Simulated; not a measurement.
# Cs2NaF6Mo, a composed functional: a self-consistent calculation at fixed positions

Program: an electronic-structure code (development build), plane waves with its own PAW datasets. The cell is a known structure type with other elements put in, at an estimated volume. It was generated, and needn't be a real material.

## Input

Lengths are in Å, energies in eV and positions fractional. Keys for the starting density, mixing and convergence are left out.

```yaml
crystal:
  lattice:
    - [0.0, 4.38384, 4.38384]
    - [4.38384, 0.0, 4.38384]
    - [4.38384, 4.38384, 0.0]
  atoms:
    - { symbol: Cs, position: [0.25, 0.25, 0.25] }
    - { symbol: Cs, position: [0.75, 0.75, 0.75] }
    - { symbol: Na, position: [0.5, 0.5, 0.5] }
    - { symbol: F, position: [0.76, 0.24, 0.24] }
    - { symbol: F, position: [0.24, 0.76, 0.24] }
    - { symbol: F, position: [0.24, 0.76, 0.76] }
    - { symbol: F, position: [0.76, 0.24, 0.76] }
    - { symbol: F, position: [0.24, 0.24, 0.76] }
    - { symbol: F, position: [0.76, 0.76, 0.24] }
    - { symbol: Mo, position: [0.0, 0.0, 0.0] }
kpoints:
  mp_grid: { grid: [2, 2, 2], shift: [0, 0, 0] }
magnetization:
  spin_polarized: false
scf:
  occupations: { method: fermi_dirac, width: 0.0344 }
hamiltonian:
  pseudopotentials: { kind: paw }
  xc:
    exchange: hjs_pbesol
    correlation: pbesol
    exx: { coeff: 0.3, omega: 0.287 }
basis:
  ecutwfc: 420
```

## Result

The hybrid ran on the mesh above. Its free energy and density were then corrected to a 4×4×4 mesh, by adding the change that a PBEsol run showed between the two meshes.

- Free energy: -22462.5605 eV per cell, -2246.2560 eV per atom (its zero depends on the PAW datasets)
- Valence electrons: 83
- k-points at the start of the run: 3
- Spin: not polarised

Electrons near each atom are the smooth valence density's integral over a sphere (radii in Å: Cs 1.40, Na 1.40, F 0.96, Mo 1.40). The spheres may overlap, only waves up to 11 Å⁻¹ are summed, and the values aren't ionic charges.

| Atom | Electrons |
|---|---|
| Cs 1 | 6.70 |
| Cs 2 | 6.70 |
| Na 3 | 8.44 |
| F 4 | 6.74 |
| F 5 | 6.74 |
| F 6 | 6.74 |
| F 7 | 6.74 |
| F 8 | 6.74 |
| F 9 | 6.74 |
| Mo 10 | 12.49 |

Long-wave Fourier components of the smooth valence density, as its integral over the cell times exp(-iG·r), in electrons:

| h k l | d, Å | Re | Im |
|---|---|---|---|
| 0 0 1 | 5.062 | 5.46 | 0.00 |
| 0 1 0 | 5.062 | 5.46 | 0.00 |
| 1 0 0 | 5.062 | 5.46 | 0.00 |
| 1 1 1 | 5.062 | 5.46 | 0.00 |
| 0 1 1 | 4.384 | 20.0 | 0.00 |
| 1 0 1 | 4.384 | 20.0 | 0.00 |
| 1 1 0 | 4.384 | 20.0 | 0.00 |
| 0 1 -1 | 3.100 | 9.89 | 0.00 |
| 1 0 -1 | 3.100 | 9.89 | 0.00 |
| 1 1 2 | 3.100 | 9.89 | 0.00 |
| 1 2 1 | 3.100 | 9.89 | 0.00 |
| 1 -1 0 | 3.100 | 9.89 | 0.00 |
| 2 1 1 | 3.100 | 9.89 | 0.00 |
| 1 1 -1 | 2.644 | -0.32 | 0.00 |

This state isn't known to be the ground state.
